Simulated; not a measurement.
# NiCl2, r2SCAN with spin-orbit coupling: a self-consistent calculation at fixed positions

Program: an electronic-structure code (development build), plane waves with its own PAW datasets. The cell is strained, with displaced atoms. It was generated, and needn't be a real material.

## Input

Lengths are in Å, energies in eV and positions fractional. Keys for the starting density, mixing and convergence are left out.

```yaml
crystal:
  lattice:
    - [0.070096, -1.732811, 2.936345]
    - [0.969695, -1.535125, -2.969366]
    - [5.059189, 1.476405, 3.048114]
  atoms:
    - { symbol: Ni, position: [0.964445, 0.025592, 0.009129], spin: 2, spin_axis: [0.72282, -0.31193, 0.61663] }
    - { symbol: Cl, position: [0.818689, 0.252176, 0.770293] }
    - { symbol: Cl, position: [0.271313, 0.806731, 0.29822] }
kpoints:
  mp_grid: { grid: [6, 6, 3], shift: [0.5, 0.0, 0.5] }
magnetization:
  noncollinear: true
  spin_orbit: true
scf:
  occupations: { method: fermi_dirac, width: 0.0222 }
hamiltonian:
  pseudopotentials: { kind: paw_fr }
  xc: r2scan
basis:
  ecutwfc: 500
```

## Result

- Free energy: -8012.6146 eV per cell, -2670.8715 eV per atom (its zero depends on the PAW datasets)
- Energy extrapolated to zero smearing: -8012.6146 eV per cell
- Valence electrons: 32
- k-points at the start of the run: 108
- Spin: spinor wavefunctions
- Total spin moment of the cell: about (1.4, -0.6, 1.2) μB

Electrons near each atom are the smooth valence density's integral over a sphere (radii in Å: Ni 1.38, Cl 1.28). The spheres may overlap, only waves up to 11 Å⁻¹ are summed, and the values aren't ionic charges. The spin moments are the program's own, under a smooth weight round each atom that overlaps its neighbours', so an atom can show some of a neighbour's spin and they needn't add up to the total.

| Atom | Electrons | Spin moment (x, y, z), μB |
|---|---|---|
| Ni 1 | 17.21 | 1.12, -0.48, 0.96 |
| Cl 2 | 6.32 | 0.13, -0.06, 0.11 |
| Cl 3 | 6.21 | 0.12, -0.05, 0.10 |

Long-wave Fourier components of the smooth valence density, as its integral over the cell times exp(-iG·r), in electrons:

| h k l | d, Å | Re | Im |
|---|---|---|---|
| 0 0 1 | 5.674 | 15.2 | -0.76 |
| 0 1 0 | 2.961 | 14.3 | -2.36 |
| 1 -1 1 | 2.960 | 11.1 | 4.79 |
| 1 0 0 | 2.879 | 13.7 | 2.66 |
| 0 0 2 | 2.837 | 7.23 | 1.20 |
| 0 1 -1 | 2.829 | 6.63 | -1.56 |
| 1 0 1 | 2.816 | 7.29 | 5.25 |
| 1 -1 0 | 2.785 | 6.10 | 5.51 |
| 1 -1 2 | 2.488 | 16.0 | 0.78 |
| 0 1 1 | 2.459 | 16.2 | -4.46 |
| 1 0 -1 | 2.374 | 15.8 | 3.00 |
| 1 0 2 | 2.272 | 11.5 | 1.29 |
| 0 1 -2 | 2.248 | 11.3 | -0.56 |
| 1 -1 -1 | 2.204 | 11.6 | 5.02 |

This state isn't known to be the ground state.
